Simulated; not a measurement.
# CsBi2, r2SCAN: a self-consistent calculation at fixed positions

Program: an electronic-structure code (development build), plane waves with its own PAW datasets. The cell is a known structure type with other elements put in, then strained and with its atoms displaced. It was generated, and needn't be a real material.

## Input

Lengths are in Å, energies in eV and positions fractional. Keys for the starting density, mixing and convergence are left out.

```yaml
crystal:
  lattice:
    - [5.443625, 0.001535, 0.03172]
    - [-2.720483, 4.778068, 0.121117]
    - [0.022721, 0.113297, 3.826223]
  atoms:
    - { symbol: Cs, position: [0.060966, 0.042252, 0.991643] }
    - { symbol: Bi, position: [0.280103, 0.654755, 0.52858] }
    - { symbol: Bi, position: [0.651607, 0.328076, 0.479221] }
kpoints:
  mp_grid: { grid: [4, 4, 5], shift: [0.5, 0.0, 0.0] }
magnetization:
  spin_polarized: false
scf:
  occupations: { method: fermi_dirac, width: 0.0238 }
  lower_state_search: "off"
hamiltonian:
  pseudopotentials: { kind: paw }
  xc: r2scan
basis:
  ecutwfc: 500
```

## Result

- Free energy: -30507.7100 eV per cell, -10169.2367 eV per atom (its zero depends on the PAW datasets)
- Energy extrapolated to zero smearing: -30507.7078 eV per cell
- Valence electrons: 39
- k-points at the start of the run: 40
- Spin: not polarised

Electrons near each atom are the smooth valence density's integral over a sphere (radii in Å: Cs 1.40, Bi 1.40). The spheres may overlap, only waves up to 11 Å⁻¹ are summed, and the values aren't ionic charges.

| Atom | Electrons |
|---|---|
| Cs 1 | 6.78 |
| Bi 2 | 12.89 |
| Bi 3 | 12.88 |

Long-wave Fourier components of the smooth valence density, as its integral over the cell times exp(-iG·r), in electrons:

| h k l | d, Å | Re | Im |
|---|---|---|---|
| 0 1 0 | 4.773 | -6.43 | -2.10 |
| 1 0 0 | 4.729 | -3.59 | -3.97 |
| 1 -1 0 | 4.728 | -7.58 | -2.76 |
| 0 0 1 | 3.821 | -14.9 | 0.70 |
| 0 1 1 | 3.071 | 9.18 | -0.46 |
| 1 0 1 | 3.030 | 11.2 | 0.64 |
| 1 -1 -1 | 2.999 | 13.8 | 1.55 |
| 1 -1 1 | 2.945 | 9.73 | 0.78 |
| 1 0 -1 | 2.917 | 6.18 | -0.25 |
| 0 1 -1 | 2.902 | 12.3 | -0.07 |
| 1 1 0 | 2.747 | 15.6 | 2.31 |
| 1 -2 0 | 2.747 | 16.5 | 1.87 |
| 2 -1 0 | 2.722 | 14.9 | 3.93 |
| 0 2 0 | 2.386 | -4.01 | -1.37 |

This state isn't known to be the ground state.
